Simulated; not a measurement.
# CsO2Cu3, a composed functional: a self-consistent calculation at fixed positions

Program: an electronic-structure code (development build), plane waves with its own PAW datasets. The cell matches entry 1534985 of the Crystallography Open Database, at 1.036 times its volume per atom.

## Input

Lengths are in Å, energies in eV and positions fractional. Keys for the starting density, mixing and convergence are left out.

```yaml
crystal:
  lattice:
    - [5.31137097, 0.0, 0.0]
    - [-2.65568549, 4.59977878, 0.0]
    - [0.0, 0.0, 5.5056154]
  atoms:
    - { symbol: Cs, position: [0.0, 0.0, 0.5] }
    - { symbol: O, position: [0.3333, 0.6667, 0.19] }
    - { symbol: O, position: [0.6667, 0.3333, 0.81] }
    - { symbol: Cu, position: [0.5, 0.5, 0.0] }
    - { symbol: Cu, position: [0.5, 0.0, 0.0] }
    - { symbol: Cu, position: [0.0, 0.5, 0.0] }
kpoints:
  mp_grid: { grid: [4, 4, 3], shift: [0.0, 0.0, 0.5] }
magnetization:
  spin_polarized: false
scf:
  occupations: { method: gaussian, width: 0.0233 }
  lower_state_search: "off"
hamiltonian:
  pseudopotentials: { kind: paw }
  xc: { exchange: { b88: 0.74, pbe: 0.26 }, correlation: pbe }
basis:
  ecutwfc: 420
```

## Result

- Free energy: -26718.8453 eV per cell, -4453.1409 eV per atom (its zero depends on the PAW datasets)
- Energy extrapolated to zero smearing: -26718.8453 eV per cell
- Valence electrons: 78
- k-points at the start of the run: 17
- Spin: not polarised

Electrons near each atom are the smooth valence density's integral over a sphere (radii in Å: Cs 1.40, O 0.95, Cu 1.40). The spheres may overlap, only waves up to 11 Å⁻¹ are summed, and the values aren't ionic charges.

| Atom | Electrons |
|---|---|
| Cs 1 | 6.70 |
| O 2 | 5.66 |
| O 3 | 5.66 |
| Cu 4 | 19.08 |
| Cu 5 | 19.08 |
| Cu 6 | 19.08 |

Long-wave Fourier components of the smooth valence density, as its integral over the cell times exp(-iG·r), in electrons:

| h k l | d, Å | Re | Im |
|---|---|---|---|
| 0 0 1 | 5.506 | 49.9 | 0.00 |
| 1 -1 0 | 4.600 | -16.7 | 0.00 |
| 0 1 0 | 4.600 | -16.7 | 0.00 |
| 1 0 0 | 4.600 | -16.7 | 0.00 |
| 1 -1 1 | 3.530 | -13.4 | 0.00 |
| 1 -1 -1 | 3.530 | -29.1 | 0.00 |
| 0 1 1 | 3.530 | -13.3 | 0.00 |
| 0 1 -1 | 3.530 | -29.1 | 0.00 |
| 1 0 1 | 3.530 | -29.1 | 0.00 |
| 1 0 -1 | 3.530 | -13.3 | 0.00 |
| 0 0 2 | 2.753 | 38.1 | 0.00 |
| 1 -2 0 | 2.656 | -3.36 | 0.00 |
| 2 -1 0 | 2.656 | -3.36 | 0.00 |
| 1 1 0 | 2.656 | -3.36 | 0.00 |

This state isn't known to be the ground state.
